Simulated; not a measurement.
# Tb4Se3N, a composed functional: a self-consistent calculation at fixed positions

Program: an electronic-structure code (development build), plane waves with its own PAW datasets. The cell is a crystal's, with a point defect. It was generated, and needn't be a real material.

## Input

Lengths are in Å, energies in eV and positions fractional. Keys for the starting density, mixing and convergence are left out.

```yaml
crystal:
  lattice:
    - [0.030814, 3.990838, -0.022257]
    - [6.796443, -1.943312, -0.015057]
    - [0.080065, 2.040155, -7.950523]
  atoms:
    - { symbol: Tb, position: [0.157603, 0.898078, 0.62992] }
    - { symbol: Tb, position: [0.902126, 0.131884, 0.376458] }
    - { symbol: Se, position: [0.968281, 0.985737, 0.982527] }
    - { symbol: "N", position: [0.726112, 0.063301, 0.64226] }
    - { symbol: Se, position: [0.373503, 0.576082, 0.765242] }
    - { symbol: Se, position: [0.612755, 0.436121, 0.234185] }
    - { symbol: Tb, position: [0.270924, 0.738062, 0.136811] }
    - { symbol: Tb, position: [0.715266, 0.272087, 0.848099] }
kpoints:
  mp_grid: { grid: [5, 3, 3], shift: [0.0, 0.5, 0.0] }
magnetization:
  spin_polarized: false
scf:
  occupations: { method: fermi_dirac }
  lower_state_search: "off"
hamiltonian:
  pseudopotentials: { kind: paw }
  xc: { exchange: { rpw86: 0.71, slater: 0.29 }, correlation: pbesol }
basis:
  ecutwfc: 420
```

## Result

- Free energy: -56443.7740 eV per cell, -7055.4717 eV per atom (its zero depends on the PAW datasets)
- Energy extrapolated to zero smearing: -56442.1671 eV per cell
- Valence electrons: 129
- k-points at the start of the run: 23
- Spin: not polarised

Electrons near each atom are the smooth valence density's integral over a sphere (radii in Å: Tb 1.40, Se 1.40, N 1.02). The spheres may overlap, only waves up to 11 Å⁻¹ are summed, and the values aren't ionic charges.

| Atom | Electrons |
|---|---|
| Tb 1 | 16.96 |
| Tb 2 | 16.96 |
| Se 3 | 15.15 |
| N 4 | 4.92 |
| Se 5 | 15.03 |
| Se 6 | 15.02 |
| Tb 7 | 16.82 |
| Tb 8 | 16.92 |

Long-wave Fourier components of the smooth valence density, as its integral over the cell times exp(-iG·r), in electrons:

| h k l | d, Å | Re | Im |
|---|---|---|---|
| 0 0 1 | 7.939 | 12.0 | 6.98 |
| 0 1 0 | 6.811 | 13.6 | -1.74 |
| 0 1 1 | 5.200 | -10.5 | 11.6 |
| 0 1 -1 | 5.139 | -8.27 | -0.63 |
| 0 0 2 | 3.969 | -20.7 | -2.06 |
| 1 0 1 | 3.749 | 1.27 | -0.88 |
| 1 0 0 | 3.725 | 7.03 | 2.05 |
| 1 -1 1 | 3.714 | -2.86 | -6.31 |
| 1 -1 0 | 3.702 | -5.44 | 3.58 |
| 0 1 2 | 3.447 | 70.1 | -0.89 |
| 0 1 -2 | 3.412 | -5.71 | 5.29 |
| 0 2 0 | 3.405 | 7.32 | -0.72 |
| 0 2 1 | 3.143 | -7.25 | 9.69 |
| 1 0 2 | 3.132 | -5.98 | 6.20 |

This state isn't known to be the ground state.
